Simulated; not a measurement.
# RhTe, a composed functional: a self-consistent calculation at fixed positions

Program: an electronic-structure code (development build), plane waves with its own PAW datasets. The cell is a known structure type with other elements put in, then strained and with its atoms displaced. It was generated, and needn't be a real material.

## Input

Lengths are in Å, energies in eV and positions fractional. Keys for the starting density, mixing and convergence are left out.

```yaml
crystal:
  lattice:
    - [3.469348, 0.020512, -0.007835]
    - [0.020512, 3.611695, -0.012016]
    - [-0.007835, -0.012016, 3.638756]
  atoms:
    - { symbol: Rh, position: [0.936133, 0.932223, 0.997161], spin: 1.0 }
    - { symbol: Te, position: [0.513152, 0.530433, 0.474801] }
kpoints:
  mp_grid: { grid: [3, 3, 3], shift: [0, 0, 0] }
magnetization:
  spin_polarized: true
scf:
  occupations: { method: fermi_dirac }
hamiltonian:
  pseudopotentials: { kind: paw }
  xc: { exchange: pbe, correlation: pbe, exx: { coeff: 0.142 } }
basis:
  ecutwfc: 420
```

## Result

The hybrid ran on the mesh above. Its free energy and density were then corrected to a 5×5×5 mesh, by adding the change that a PBE run showed between the two meshes.

- Free energy: -13385.2519 eV per cell, -6692.6259 eV per atom (its zero depends on the PAW datasets)
- Valence electrons: 33
- k-points at the start of the run: 14
- Spin: collinear, with every site's spin moment under 0.01 μB

Electrons near each atom are the smooth valence density's integral over a sphere (radii in Å: Rh 1.40, Te 1.40). The spheres may overlap, only waves up to 11 Å⁻¹ are summed, and the values aren't ionic charges.

| Atom | Electrons |
|---|---|
| Rh 1 | 15.99 |
| Te 2 | 13.93 |

Long-wave Fourier components of the smooth valence density, as its integral over the cell times exp(-iG·r), in electrons:

| h k l | d, Å | Re | Im |
|---|---|---|---|
| 0 0 1 | 3.639 | 1.67 | -1.49 |
| 0 1 0 | 3.611 | 0.60 | 7.15 |
| 1 0 0 | 3.469 | 0.58 | 5.57 |
| 0 1 -1 | 2.572 | 16.0 | 0.99 |
| 0 1 1 | 2.555 | 16.3 | 3.73 |
| 1 1 0 | 2.516 | 13.6 | 4.63 |
| 1 0 -1 | 2.516 | 16.0 | 1.56 |
| 1 0 1 | 2.505 | 16.0 | 4.28 |
| 1 -1 0 | 2.487 | 16.6 | 0.61 |
| 1 1 -1 | 2.077 | -0.85 | 7.72 |
| 1 1 1 | 2.062 | -1.56 | 5.93 |
| 1 -1 1 | 2.055 | 0.96 | -1.68 |
| 1 -1 -1 | 2.052 | 0.74 | 0.02 |
| 0 0 2 | 1.819 | 10.7 | 1.83 |

This state isn't known to be the ground state.
